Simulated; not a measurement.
# Y4Sn2, r2SCANh: a self-consistent calculation at fixed positions

Program: an electronic-structure code (development build), plane waves with its own PAW datasets. The cell is a known structure type with other elements put in, at an estimated volume. It was generated, and needn't be a real material.

## Input

Lengths are in Å, energies in eV and positions fractional. Keys for the starting density, mixing and convergence are left out.

```yaml
crystal:
  lattice:
    - [5.249082, 0.0, 0.0]
    - [-2.624541, 4.545843, 0.0]
    - [0.0, 0.0, 6.43021]
  atoms:
    - { symbol: "Y", position: [0.3333, 0.6667, 0.75] }
    - { symbol: "Y", position: [0.6666, 0.3333, 0.25] }
    - { symbol: Sn, position: [0.3333, 0.6667, 0.25] }
    - { symbol: Sn, position: [0.6666, 0.3333, 0.75] }
    - { symbol: "Y", position: [0.0, 0.0, 0.0] }
    - { symbol: "Y", position: [0.0, 0.0, 0.5] }
kpoints:
  mp_grid: { grid: [2, 2, 2], shift: [0, 0, 0] }
magnetization:
  spin_polarized: false
scf:
  occupations: { method: fermi_dirac }
hamiltonian:
  pseudopotentials: { kind: paw }
  xc: r2scanh
basis:
  ecutwfc: 500
```

## Result

The hybrid ran on the mesh above. Its free energy and density were then corrected to a 4×4×3 mesh, by adding the change that an r2SCAN run showed between the two meshes.

- Free energy: -27518.9813 eV per cell, -4586.4969 eV per atom (its zero depends on the PAW datasets)
- Valence electrons: 72
- k-points at the start of the run: 6
- Spin: not polarised

Electrons near each atom are the smooth valence density's integral over a sphere (radii in Å: Y 1.40, Sn 1.40). The spheres may overlap, only waves up to 11 Å⁻¹ are summed, and the values aren't ionic charges.

| Atom | Electrons |
|---|---|
| Y 1 | 8.95 |
| Y 2 | 8.95 |
| Sn 3 | 12.45 |
| Sn 4 | 12.45 |
| Y 5 | 8.94 |
| Y 6 | 8.94 |

Long-wave Fourier components of the smooth valence density, as its integral over the cell times exp(-iG·r), in electrons:

| h k l | d, Å | Re | Im |
|---|---|---|---|
| 0 1 0 | 4.546 | -3.22 | 0.00 |
| 1 0 0 | 4.546 | -3.23 | -0.01 |
| 1 -1 0 | 4.546 | -3.23 | -0.01 |
| 0 1 1 | 3.712 | 5.52 | 0.00 |
| 0 1 -1 | 3.712 | -5.52 | 0.00 |
| 1 0 1 | 3.712 | -5.52 | 0.00 |
| 1 0 -1 | 3.712 | 5.52 | 0.00 |
| 1 -1 1 | 3.712 | 5.52 | 0.00 |
| 1 -1 -1 | 3.712 | -5.52 | 0.00 |
| 0 0 2 | 3.215 | -17.6 | 0.00 |
| 0 1 2 | 2.625 | 20.3 | 0.00 |
| 0 1 -2 | 2.625 | 20.3 | 0.00 |
| 1 0 2 | 2.625 | 20.4 | 0.00 |
| 1 0 -2 | 2.625 | 20.4 | 0.00 |

This state isn't known to be the ground state.
